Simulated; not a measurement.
# Sc3Au5, r2SCAN: a self-consistent calculation at fixed positions

Program: an electronic-structure code (development build), plane waves with its own PAW datasets. The cell is a known structure type with other elements put in, at an estimated volume. It was generated, and needn't be a real material.

## Input

Lengths are in Å, energies in eV and positions fractional. Keys for the starting density, mixing and convergence are left out.

```yaml
crystal:
  lattice:
    - [3.533635, 0.0, 0.0]
    - [0.0, 3.533635, 0.0]
    - [0.0, 0.0, 12.384509]
  atoms:
    - { symbol: Sc, position: [0.5, 0.5, 0.125] }
    - { symbol: Sc, position: [0.5, 0.5, 0.875] }
    - { symbol: Au, position: [0.0, 0.0, 0.25] }
    - { symbol: Au, position: [0.0, 0.0, 0.75] }
    - { symbol: Au, position: [0.0, 0.0, 0.0] }
    - { symbol: Au, position: [0.5, 0.5, 0.375] }
    - { symbol: Au, position: [0.5, 0.5, 0.625] }
    - { symbol: Sc, position: [0.0, 0.0, 0.5] }
kpoints:
  mp_grid: { grid: [5, 5, 2], shift: [0.0, 0.0, 0.0] }
magnetization:
  spin_polarized: false
scf:
  occupations: { method: fermi_dirac }
  lower_state_search: "off"
hamiltonian:
  pseudopotentials: { kind: paw }
  xc: r2scan
basis:
  ecutwfc: 500
```

## Result

- Free energy: -72246.0375 eV per cell, -9030.7547 eV per atom (its zero depends on the PAW datasets)
- Energy extrapolated to zero smearing: -72245.9738 eV per cell
- Valence electrons: 128
- k-points at the start of the run: 12
- Spin: not polarised

Electrons near each atom are the smooth valence density's integral over a sphere (radii in Å: Sc 1.40, Au 1.40). The spheres may overlap, only waves up to 11 Å⁻¹ are summed, and the values aren't ionic charges.

| Atom | Electrons |
|---|---|
| Sc 1 | 9.43 |
| Sc 2 | 9.43 |
| Au 3 | 17.89 |
| Au 4 | 17.89 |
| Au 5 | 17.97 |
| Au 6 | 17.89 |
| Au 7 | 17.89 |
| Sc 8 | 9.41 |

Long-wave Fourier components of the smooth valence density, as its integral over the cell times exp(-iG·r), in electrons:

| h k l | d, Å | Re | Im |
|---|---|---|---|
| 0 0 1 | 12.384 | -3.27 | 0.00 |
| 0 0 2 | 6.192 | -7.50 | 0.00 |
| 0 0 3 | 4.128 | 16.2 | 0.00 |
| 0 1 0 | 3.534 | 6.23 | 0.00 |
| 1 0 0 | 3.534 | 6.23 | 0.00 |
| 0 1 1 | 3.398 | 14.7 | 0.00 |
| 0 1 -1 | 3.398 | 14.7 | 0.00 |
| 1 0 1 | 3.398 | 14.7 | 0.00 |
| 1 0 -1 | 3.398 | 14.7 | 0.00 |
| 0 0 4 | 3.096 | 5.70 | 0.00 |
| 0 1 2 | 3.069 | -5.66 | 0.00 |
| 0 1 -2 | 3.069 | -5.66 | 0.00 |
| 1 0 2 | 3.069 | -5.66 | 0.00 |
| 1 0 -2 | 3.069 | -5.66 | 0.00 |

This state isn't known to be the ground state.
